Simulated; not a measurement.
# O4Ag2Al2, PBE with spin-orbit coupling: a self-consistent calculation at fixed positions

Program: an electronic-structure code (development build), plane waves with its own PAW datasets. The cell is a known structure type with other elements put in, at an estimated volume. It was generated, and needn't be a real material.

## Input

Lengths are in Å, energies in eV and positions fractional. Keys for the starting density, mixing and convergence are left out.

```yaml
crystal:
  lattice:
    - [2.942507, 0.0, 0.0]
    - [-1.471254, 2.548287, 0.0]
    - [0.0, 0.0, 12.600727]
  atoms:
    - { symbol: O, position: [0.3333, 0.6667, 0.075] }
    - { symbol: O, position: [0.6666, 0.3333, 0.575] }
    - { symbol: O, position: [0.3333, 0.6667, 0.425] }
    - { symbol: O, position: [0.6667, 0.3334, 0.925] }
    - { symbol: Ag, position: [0.3333, 0.6667, 0.25] }
    - { symbol: Ag, position: [0.6666, 0.3333, 0.75] }
    - { symbol: Al, position: [0.0, 0.0, 0.0] }
    - { symbol: Al, position: [0.0, 0.0, 0.5] }
kpoints:
  mp_grid: { grid: [7, 7, 2], shift: [0.0, 0.0, 0.5] }
magnetization:
  noncollinear: true
  spin_orbit: true
scf:
  occupations: { method: fermi_dirac }
hamiltonian:
  pseudopotentials: { kind: paw_fr }
  xc: pbe
basis:
  ecutwfc: 420
```

## Result

- Free energy: -18536.1144 eV per cell, -2317.0143 eV per atom (its zero depends on the PAW datasets)
- Energy extrapolated to zero smearing: -18536.1143 eV per cell
- Valence electrons: 68
- k-points at the start of the run: 49
- Spin: spinor wavefunctions, with every site's spin moment under 0.01 μB

Electrons near each atom are the smooth valence density's integral over a sphere (radii in Å: O 0.95, Ag 1.40, Al 1.40). The spheres may overlap, only waves up to 11 Å⁻¹ are summed, and the values aren't ionic charges.

| Atom | Electrons |
|---|---|
| O 1 | 5.78 |
| O 2 | 5.78 |
| O 3 | 5.78 |
| O 4 | 5.78 |
| Ag 5 | 18.02 |
| Ag 6 | 18.02 |
| Al 7 | 3.50 |
| Al 8 | 3.50 |

Long-wave Fourier components of the smooth valence density, as the integral over the cell of the density times exp(-iG·r), in electrons:

| h k l | d, Å | Re | Im |
|---|---|---|---|
| 0 0 2 | 6.300 | -16.8 | 0.00 |
| 0 0 4 | 3.150 | 21.6 | 0.00 |
| 0 1 0 | 2.548 | -18.7 | 0.00 |
| 1 -1 0 | 2.548 | -18.7 | -0.01 |
| 1 0 0 | 2.548 | -18.7 | 0.00 |
| 0 1 1 | 2.498 | 24.8 | 0.00 |
| 0 1 -1 | 2.498 | -24.9 | 0.00 |
| 1 -1 1 | 2.498 | 24.8 | 0.01 |
| 1 -1 -1 | 2.498 | -24.8 | -0.01 |
| 1 0 1 | 2.498 | -24.8 | -0.01 |
| 1 0 -1 | 2.498 | 24.8 | 0.01 |
| 0 1 2 | 2.362 | 5.97 | 0.00 |
| 0 1 -2 | 2.362 | 5.98 | 0.00 |
| 1 -1 2 | 2.362 | 5.98 | 0.00 |

This state isn't known to be the ground state.
